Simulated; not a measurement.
# Y4B24, r2SCAN: a self-consistent calculation at fixed positions

Program: an electronic-structure code (development build), plane waves with its own PAW datasets. The cell is strained, with displaced atoms. It was generated, and needn't be a real material.

## Input

Lengths are in Å, energies in eV and positions fractional. Keys for the starting density, mixing and convergence are left out.

```yaml
crystal:
  lattice:
    - [8.132616, 0.008164, 0.005193]
    - [0.008164, 8.219341, 0.00895]
    - [0.002597, 0.004475, 4.113765]
  atoms:
    - { symbol: "Y", position: [0.996791, 0.00661, 0.984573] }
    - { symbol: "Y", position: [0.01015, 0.494224, 0.999874] }
    - { symbol: "Y", position: [0.498122, 0.965255, 0.951054] }
    - { symbol: "Y", position: [0.501046, 0.513023, 0.055103] }
    - { symbol: B, position: [0.245812, 0.261579, 0.136065] }
    - { symbol: B, position: [0.242235, 0.751934, 0.22684] }
    - { symbol: B, position: [0.765798, 0.252504, 0.244433] }
    - { symbol: B, position: [0.753375, 0.744434, 0.203436] }
    - { symbol: B, position: [0.245676, 0.247305, 0.767793] }
    - { symbol: B, position: [0.240242, 0.752288, 0.793917] }
    - { symbol: B, position: [0.742853, 0.27576, 0.81395] }
    - { symbol: B, position: [0.721257, 0.75688, 0.768834] }
    - { symbol: B, position: [0.094237, 0.259099, 0.545736] }
    - { symbol: B, position: [0.099216, 0.76201, 0.461519] }
    - { symbol: B, position: [0.603896, 0.254952, 0.486277] }
    - { symbol: B, position: [0.588389, 0.736762, 0.502681] }
    - { symbol: B, position: [0.407629, 0.266527, 0.473306] }
    - { symbol: B, position: [0.398313, 0.748163, 0.528897] }
    - { symbol: B, position: [0.876245, 0.244157, 0.499363] }
    - { symbol: B, position: [0.897171, 0.745006, 0.496541] }
    - { symbol: B, position: [0.224541, 0.109479, 0.521459] }
    - { symbol: B, position: [0.226362, 0.606592, 0.46819] }
    - { symbol: B, position: [0.758598, 0.111314, 0.478424] }
    - { symbol: B, position: [0.740366, 0.598521, 0.481708] }
    - { symbol: B, position: [0.253614, 0.392524, 0.471656] }
    - { symbol: B, position: [0.223398, 0.902831, 0.516891] }
    - { symbol: B, position: [0.736527, 0.382015, 0.513745] }
    - { symbol: B, position: [0.771258, 0.905713, 0.550928] }
kpoints:
  mp_grid: { grid: [3, 3, 5], shift: [0.0, 0.5, 0.5] }
magnetization:
  spin_polarized: false
scf:
  occupations: { method: fermi_dirac }
  lower_state_search: "off"
hamiltonian:
  pseudopotentials: { kind: paw }
  xc: r2scan
basis:
  ecutwfc: 500
```

## Result

- Free energy: -19199.1796 eV per cell, -685.6850 eV per atom (its zero depends on the PAW datasets)
- Energy extrapolated to zero smearing: -19199.1185 eV per cell
- Valence electrons: 116
- k-points at the start of the run: 23
- Spin: not polarised

Electrons near each atom are the smooth valence density's integral over a sphere (radii in Å: Y 1.40, B 1.15). The spheres may overlap, only waves up to 11 Å⁻¹ are summed, and the values aren't ionic charges.

| Atom | Electrons |
|---|---|
| Y 1 | 8.73 |
| Y 2 | 8.72 |
| Y 3 | 8.76 |
| Y 4 | 8.77 |
| B 5 | 3.36 |
| B 6 | 3.96 |
| B 7 | 4.44 |
| B 8 | 3.47 |
| B 9 | 4.22 |
| B 10 | 3.58 |
| B 11 | 3.62 |
| B 12 | 3.85 |
| B 13 | 3.70 |
| B 14 | 4.13 |
| B 15 | 4.01 |
| B 16 | 3.86 |
| B 17 | 3.50 |
| B 18 | 3.65 |
| B 19 | 4.43 |
| B 20 | 3.67 |
| B 21 | 3.64 |
| B 22 | 3.72 |
| B 23 | 4.03 |
| B 24 | 3.64 |
| B 25 | 3.70 |
| B 26 | 3.75 |
| B 27 | 4.34 |
| B 28 | 3.54 |

Long-wave Fourier components of the smooth valence density, as its integral over the cell times exp(-iG·r), in electrons:

| h k l | d, Å | Re | Im |
|---|---|---|---|
| 0 1 0 | 8.219 | -1.12 | 1.52 |
| 1 0 0 | 8.133 | 1.12 | -0.04 |
| 1 1 0 | 5.787 | 2.69 | -2.91 |
| 1 -1 0 | 5.775 | 0.83 | 3.42 |
| 0 0 1 | 4.114 | -1.04 | 0.74 |
| 0 2 0 | 4.110 | -1.42 | 3.21 |
| 2 0 0 | 4.066 | 0.67 | -3.12 |
| 0 1 1 | 3.682 | 0.06 | 7.29 |
| 0 1 -1 | 3.675 | 0.01 | -4.79 |
| 1 0 1 | 3.673 | 0.20 | -0.98 |
| 1 2 0 | 3.671 | 1.36 | -2.49 |
| 1 0 -1 | 3.669 | -0.17 | -1.99 |
| 1 -2 0 | 3.665 | 0.65 | 1.31 |
| 2 1 0 | 3.648 | 1.15 | 4.29 |

This state isn't known to be the ground state.
